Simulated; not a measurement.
# Te4Si2Cd, PBE: a self-consistent calculation at fixed positions

Program: an electronic-structure code (development build), plane waves with its own PAW datasets. The cell is a known structure type with other elements put in, at an estimated volume. It was generated, and needn't be a real material.

## Input

Lengths are in Å, energies in eV and positions fractional. Keys for the starting density, mixing and convergence are left out.

```yaml
crystal:
  lattice:
    - [0.0, 6.096535, 0.0]
    - [6.096535, 0.0, 0.0]
    - [3.048267, 3.048267, -5.695266]
  atoms:
    - { symbol: Te, position: [0.39, 0.38, 0.74] }
    - { symbol: Te, position: [0.62, 0.13, 0.26] }
    - { symbol: Te, position: [0.87, 0.88, 0.74] }
    - { symbol: Te, position: [0.12, 0.61, 0.26] }
    - { symbol: Si, position: [0.75, 0.25, 0.5] }
    - { symbol: Si, position: [0.5, 0.5, 0.0] }
    - { symbol: Cd, position: [0.0, 0.0, 0.0] }
kpoints:
  mp_grid: { grid: [4, 4, 3], shift: [0.5, 0.5, 0.5] }
magnetization:
  spin_polarized: false
scf:
  occupations: { method: gaussian, width: 0.2424 }
  lower_state_search: "off"
hamiltonian:
  pseudopotentials: { kind: paw }
  xc: pbe
basis:
  ecutwfc: 420
```

## Result

- Free energy: -37444.3491 eV per cell, -5349.1927 eV per atom (its zero depends on the PAW datasets)
- Energy extrapolated to zero smearing: -37444.2804 eV per cell
- Valence electrons: 92
- k-points at the start of the run: 24
- Spin: not polarised

Electrons near each atom are the smooth valence density's integral over a sphere (radii in Å: Te 1.40, Si 1.40, Cd 1.40). The spheres may overlap, only waves up to 11 Å⁻¹ are summed, and the values aren't ionic charges.

| Atom | Electrons |
|---|---|
| Te 1 | 14.24 |
| Te 2 | 14.24 |
| Te 3 | 14.24 |
| Te 4 | 14.24 |
| Si 5 | 3.43 |
| Si 6 | 3.31 |
| Cd 7 | 18.98 |

Long-wave Fourier components of the smooth valence density, as its integral over the cell times exp(-iG·r), in electrons:

| h k l | d, Å | Re | Im |
|---|---|---|---|
| 0 0 1 | 5.695 | 14.2 | 0.00 |
| 0 1 0 | 5.375 | 13.6 | -3.78 |
| 1 0 0 | 5.375 | 13.6 | 3.77 |
| 0 1 1 | 5.375 | 13.6 | 3.77 |
| 1 0 1 | 5.375 | 13.6 | -3.77 |
| 1 1 1 | 4.311 | 16.1 | 0.00 |
| 1 -1 0 | 4.311 | 16.1 | 0.00 |
| 1 1 0 | 3.437 | 17.5 | 41.7 |
| 1 1 2 | 3.437 | 17.5 | -41.7 |
| 1 -1 1 | 3.437 | 17.5 | 41.7 |
| 1 -1 -1 | 3.437 | 17.5 | -41.7 |
| 0 1 2 | 3.223 | 13.8 | -0.29 |
| 0 1 -1 | 3.223 | 13.8 | 0.29 |
| 1 0 2 | 3.223 | 13.8 | 0.29 |

This state isn't known to be the ground state.
